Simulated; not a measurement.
# Bi4Au4Sm, a composed functional: a self-consistent calculation at fixed positions

Program: an electronic-structure code (development build), plane waves with its own PAW datasets. The system is an isolated atom, molecule or cluster in a periodic box.

## Input

Lengths are in Å, energies in eV and positions fractional. Keys for the starting density, mixing and convergence are left out.

```yaml
crystal:
  lattice:
    - [16.02916, 0.0, 0.0]
    - [0.0, 16.02916, 0.0]
    - [0.0, 0.0, 16.02916]
  atoms:
    - { symbol: Bi, position: [0.365071042, 0.365071042, 0.470374037] }
    - { symbol: Bi, position: [0.365071042, 0.634928958, 0.470374037] }
    - { symbol: Au, position: [0.365071042, 0.5, 0.364738605] }
    - { symbol: Bi, position: [0.634928958, 0.365071042, 0.470374037] }
    - { symbol: Au, position: [0.5, 0.365071042, 0.364738605] }
    - { symbol: Bi, position: [0.634928958, 0.634928958, 0.470374037] }
    - { symbol: Sm, position: [0.5, 0.5, 0.5], spin: 5 }
    - { symbol: Au, position: [0.634928958, 0.5, 0.364738605] }
    - { symbol: Au, position: [0.5, 0.634928958, 0.364738605] }
kpoints:
  mp_grid: { grid: [1, 1, 1], shift: [0, 0, 0] }
magnetization:
  spin_polarized: true
scf:
  occupations: { method: fermi_dirac, width: 0.0615 }
hamiltonian:
  pseudopotentials: { kind: paw }
  xc:
    exchange: hjs_pbesol
    correlation: pbesol
    exx: { coeff: 0.236, omega: 0.197 }
basis:
  ecutwfc: 420
```

## Result

- Free energy: -109473.6611 eV per cell, -12163.7401 eV per atom (its zero depends on the PAW datasets)
- Energy extrapolated to zero smearing: -109473.6594 eV per cell
- Valence electrons: 152
- k-points at the start of the run: 1
- Spin: collinear
- Total spin moment of the cell: about 6.0 μB

Electrons near each atom are the smooth valence density's integral over a sphere (radii in Å: Bi 1.40, Au 1.40, Sm 1.40). The spheres may overlap, only waves up to 11 Å⁻¹ are summed, and the values aren't ionic charges. The spin moments are the program's own, from other spheres that don't overlap.

| Atom | Electrons | Spin moment, μB |
|---|---|---|
| Bi 1 | 12.83 | 0.02 |
| Bi 2 | 12.83 | 0.02 |
| Au 3 | 17.81 | 0.00 |
| Bi 4 | 12.83 | 0.02 |
| Au 5 | 17.81 | 0.00 |
| Bi 6 | 12.83 | 0.02 |
| Sm 7 | 13.88 | 5.68 |
| Au 8 | 17.81 | 0.00 |
| Au 9 | 17.81 | 0.00 |

Long-wave Fourier components of the smooth valence density, as its integral over the cell times exp(-iG·r), in electrons:

| h k l | d, Å | Re | Im |
|---|---|---|---|
| 0 0 1 | 16.029 | -122 | -67.0 |
| 0 1 0 | 16.029 | -116 | 0.00 |
| 1 0 0 | 16.029 | -116 | 0.00 |
| 0 1 1 | 11.334 | 92.3 | 52.8 |
| 0 1 -1 | 11.334 | 92.3 | -52.8 |
| 1 0 1 | 11.334 | 92.3 | 52.8 |
| 1 0 -1 | 11.334 | 92.3 | -52.8 |
| 1 1 0 | 11.334 | 88.4 | 0.00 |
| 1 -1 0 | 11.334 | 88.4 | 0.00 |
| 1 1 1 | 9.254 | -70.0 | -40.3 |
| 1 1 -1 | 9.254 | -70.0 | 40.3 |
| 1 -1 1 | 9.254 | -70.0 | -40.3 |
| 1 -1 -1 | 9.254 | -70.0 | 40.3 |
| 0 0 2 | 8.015 | 55.6 | 89.9 |

This state isn't known to be the ground state.
